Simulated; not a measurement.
# P6Zn6Pr2, PBE: a self-consistent calculation at fixed positions

Program: an electronic-structure code (development build), plane waves with its own PAW datasets. The cell matches entry 1521672 of the Crystallography Open Database, at 1.030 times its volume per atom.

## Input

Lengths are in Å, energies in eV and positions fractional. Keys for the starting density, mixing and convergence are left out.

```yaml
crystal:
  lattice:
    - [2.038631, 3.531012, 0.0]
    - [-2.038631, 3.531012, 0.0]
    - [0.0, 0.0, 20.1359]
  atoms:
    - { symbol: P, position: [0.3333, 0.3334, 0.587] }
    - { symbol: P, position: [0.6666, 0.6667, 0.087] }
    - { symbol: P, position: [0.3333, 0.3334, 0.913] }
    - { symbol: P, position: [0.6667, 0.6667, 0.413] }
    - { symbol: Zn, position: [0.3333, 0.3334, 0.1312] }
    - { symbol: Zn, position: [0.6666, 0.6667, 0.6312] }
    - { symbol: Zn, position: [0.3333, 0.3334, 0.3688] }
    - { symbol: Zn, position: [0.6667, 0.6667, 0.8688] }
    - { symbol: Zn, position: [0.3333, 0.3334, 0.75] }
    - { symbol: Zn, position: [0.6666, 0.6667, 0.25] }
    - { symbol: P, position: [0.3333, 0.3334, 0.25] }
    - { symbol: P, position: [0.6666, 0.6667, 0.75] }
    - { symbol: Pr, position: [0.0, 0.0, 0.0] }
    - { symbol: Pr, position: [0.0, 0.0, 0.5] }
kpoints:
  mp_grid: { grid: [5, 5, 1], shift: [0.0, 0.0, 0.0] }
magnetization:
  spin_polarized: false
scf:
  occupations: { method: fermi_dirac }
  lower_state_search: "off"
hamiltonian:
  pseudopotentials: { kind: paw }
  xc: pbe
basis:
  ecutwfc: 420
```

## Result

- Free energy: -38324.9242 eV per cell, -2737.4946 eV per atom (its zero depends on the PAW datasets)
- Energy extrapolated to zero smearing: -38324.4589 eV per cell
- Valence electrons: 128
- k-points at the start of the run: 13
- Spin: not polarised

Electrons near each atom are the smooth valence density's integral over a sphere (radii in Å: P 1.39, Zn 1.40, Pr 1.40). The spheres may overlap, only waves up to 11 Å⁻¹ are summed, and the values aren't ionic charges.

| Atom | Electrons |
|---|---|
| P 1 | 4.59 |
| P 2 | 4.59 |
| P 3 | 4.59 |
| P 4 | 4.59 |
| Zn 5 | 11.24 |
| Zn 6 | 11.24 |
| Zn 7 | 11.24 |
| Zn 8 | 11.24 |
| Zn 9 | 11.33 |
| Zn 10 | 11.33 |
| P 11 | 4.68 |
| P 12 | 4.68 |
| Pr 13 | 10.44 |
| Pr 14 | 10.44 |

Long-wave Fourier components of the smooth valence density, as its integral over the cell times exp(-iG·r), in electrons:

| h k l | d, Å | Re | Im |
|---|---|---|---|
| 0 0 2 | 10.068 | -3.67 | 0.00 |
| 0 0 4 | 5.034 | -2.55 | 0.00 |
| 0 1 0 | 3.531 | -21.0 | 0.01 |
| 1 0 0 | 3.531 | -21.0 | -0.01 |
| 1 1 0 | 3.531 | -21.0 | 0.00 |
| 0 1 1 | 3.478 | -7.17 | 0.00 |
| 0 1 -1 | 3.478 | 7.17 | 0.00 |
| 1 0 1 | 3.478 | -7.17 | 0.00 |
| 1 0 -1 | 3.478 | 7.17 | 0.00 |
| 1 1 1 | 3.478 | 7.17 | 0.00 |
| 1 1 -1 | 3.478 | -7.17 | 0.00 |
| 0 0 6 | 3.356 | -10.1 | 0.00 |
| 0 1 2 | 3.332 | 23.1 | 0.00 |
| 0 1 -2 | 3.332 | 23.1 | 0.00 |

This state isn't known to be the ground state.
